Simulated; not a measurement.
# Co2N4C2, r2SCAN: a self-consistent calculation at fixed positions

Program: an electronic-structure code (development build), plane waves with its own PAW datasets. The cell is a known structure type with other elements put in, then strained and with its atoms displaced. It was generated, and needn't be a real material.

## Input

Lengths are in Å, energies in eV and positions fractional. Keys for the starting density, mixing and convergence are left out.

```yaml
crystal:
  lattice:
    - [3.06563, 0.019392, -0.001439]
    - [-1.516021, 2.671776, -0.004435]
    - [-0.004231, -0.0175, 9.122752]
  atoms:
    - { symbol: Co, position: [0.996242, 0.99808, 0.497014] }
    - { symbol: Co, position: [0.02238, 0.996642, 0.997794] }
    - { symbol: "N", position: [0.666082, 0.322606, 0.38346] }
    - { symbol: "N", position: [0.330877, 0.66814, 0.8798] }
    - { symbol: "N", position: [0.691427, 0.365556, 0.118567] }
    - { symbol: "N", position: [0.339471, 0.672372, 0.613053] }
    - { symbol: C, position: [0.646136, 0.324988, 0.239587] }
    - { symbol: C, position: [0.346924, 0.674414, 0.747453] }
kpoints:
  mp_grid: { grid: [7, 7, 2], shift: [0.5, 0.0, 0.0] }
magnetization:
  spin_polarized: false
scf:
  occupations: { method: fermi_dirac, width: 0.1234 }
  lower_state_search: "off"
hamiltonian:
  pseudopotentials: { kind: paw }
  xc: r2scan
basis:
  ecutwfc: 500
```

## Result

- Free energy: -12303.0381 eV per cell, -1537.8798 eV per atom (its zero depends on the PAW datasets)
- Energy extrapolated to zero smearing: -12302.9543 eV per cell
- Valence electrons: 62
- k-points at the start of the run: 50
- Spin: not polarised

Electrons near each atom are the smooth valence density's integral over a sphere (radii in Å: Co 1.39, N 1.02, C 1.06). The spheres may overlap, only waves up to 11 Å⁻¹ are summed, and the values aren't ionic charges.

| Atom | Electrons |
|---|---|
| Co 1 | 17.03 |
| Co 2 | 16.96 |
| N 3 | 5.24 |
| N 4 | 5.44 |
| N 5 | 5.66 |
| N 6 | 5.41 |
| C 7 | 5.44 |
| C 8 | 5.34 |

Long-wave Fourier components of the smooth valence density, as the integral over the cell of the density times exp(-iG·r), in electrons:

| h k l | d, Å | Re | Im |
|---|---|---|---|
| 0 0 1 | 9.123 | -0.01 | -0.11 |
| 0 0 2 | 4.561 | 25.1 | 0.54 |
| 0 0 3 | 3.041 | -0.79 | -0.16 |
| 0 1 0 | 2.681 | 15.5 | 0.73 |
| 1 0 0 | 2.676 | 15.5 | -1.17 |
| 1 -1 0 | 2.647 | 15.5 | -1.82 |
| 0 1 -1 | 2.575 | 9.44 | -0.05 |
| 0 1 1 | 2.570 | -10.4 | 0.45 |
| 1 0 -1 | 2.570 | -9.59 | -1.31 |
| 1 0 1 | 2.566 | 10.2 | -1.90 |
| 1 -1 1 | 2.543 | -9.84 | -2.49 |
| 1 -1 -1 | 2.541 | 9.91 | -2.25 |
| 0 1 -2 | 2.315 | 22.2 | -0.93 |
| 1 0 -2 | 2.311 | 22.2 | -1.89 |

This state isn't known to be the ground state. Spin polarisation was switched off, and a magnetic state may lie much lower.
